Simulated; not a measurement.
# Se, a composed functional: a self-consistent calculation at fixed positions

Program: an electronic-structure code (development build), plane waves with its own PAW datasets. The system is an isolated atom, molecule or cluster in a periodic box.

## Input

Lengths are in Å, energies in eV and positions fractional. Keys for the starting density, mixing and convergence are left out.

```yaml
crystal:
  lattice:
    - [8.93012, 0.0, 0.0]
    - [0.0, 8.93012, 0.0]
    - [0.0, 0.0, 8.93012]
  atoms:
    - { symbol: Se, position: [0.5, 0.5, 0.5], spin: 2.0 }
kpoints:
  mp_grid: { grid: [1, 1, 1], shift: [0, 0, 0] }
magnetization:
  spin_polarized: true
scf:
  occupations: { method: gaussian, width: 0.0115 }
hamiltonian:
  pseudopotentials: { kind: paw }
  xc:
    exchange: pbe
    correlation: pbe
    exx: { coeff: 0.379, omega: 0.117 }
basis:
  ecutwfc: 420
```

## Result

- Free energy: -5468.9943 eV per cell, -5468.9943 eV per atom (its zero depends on the PAW datasets)
- Energy extrapolated to zero smearing: -5468.9943 eV per cell
- Valence electrons: 16
- k-points at the start of the run: 1
- Spin: collinear
- Total spin moment of the cell: about 2.0 μB

Electrons near each atom are the smooth valence density's integral over a sphere (radii in Å: Se 1.40). The spheres may overlap, only waves up to 11 Å⁻¹ are summed, and the values aren't ionic charges. The spin moments are the program's own, from other spheres that don't overlap.

| Atom | Electrons | Spin moment, μB |
|---|---|---|
| Se 1 | 14.48 | 2.00 |

Long-wave Fourier components of the smooth valence density, as its integral over the cell times exp(-iG·r), in electrons:

| h k l | d, Å | Re | Im |
|---|---|---|---|
| 0 0 1 | 8.930 | -15.2 | 0.00 |
| 0 1 0 | 8.930 | -15.2 | 0.00 |
| 1 0 0 | 8.930 | -15.2 | 0.00 |
| 0 1 1 | 6.314 | 14.3 | 0.00 |
| 0 1 -1 | 6.314 | 14.5 | 0.00 |
| 1 0 1 | 6.314 | 14.3 | 0.00 |
| 1 0 -1 | 6.314 | 14.5 | 0.00 |
| 1 1 0 | 6.314 | 14.3 | 0.00 |
| 1 -1 0 | 6.314 | 14.5 | 0.00 |
| 1 1 1 | 5.156 | -13.5 | 0.00 |
| 1 1 -1 | 5.156 | -13.8 | 0.00 |
| 1 -1 1 | 5.156 | -13.8 | 0.00 |
| 1 -1 -1 | 5.156 | -13.8 | 0.00 |
| 0 0 2 | 4.465 | 13.1 | 0.00 |

This state isn't known to be the ground state.
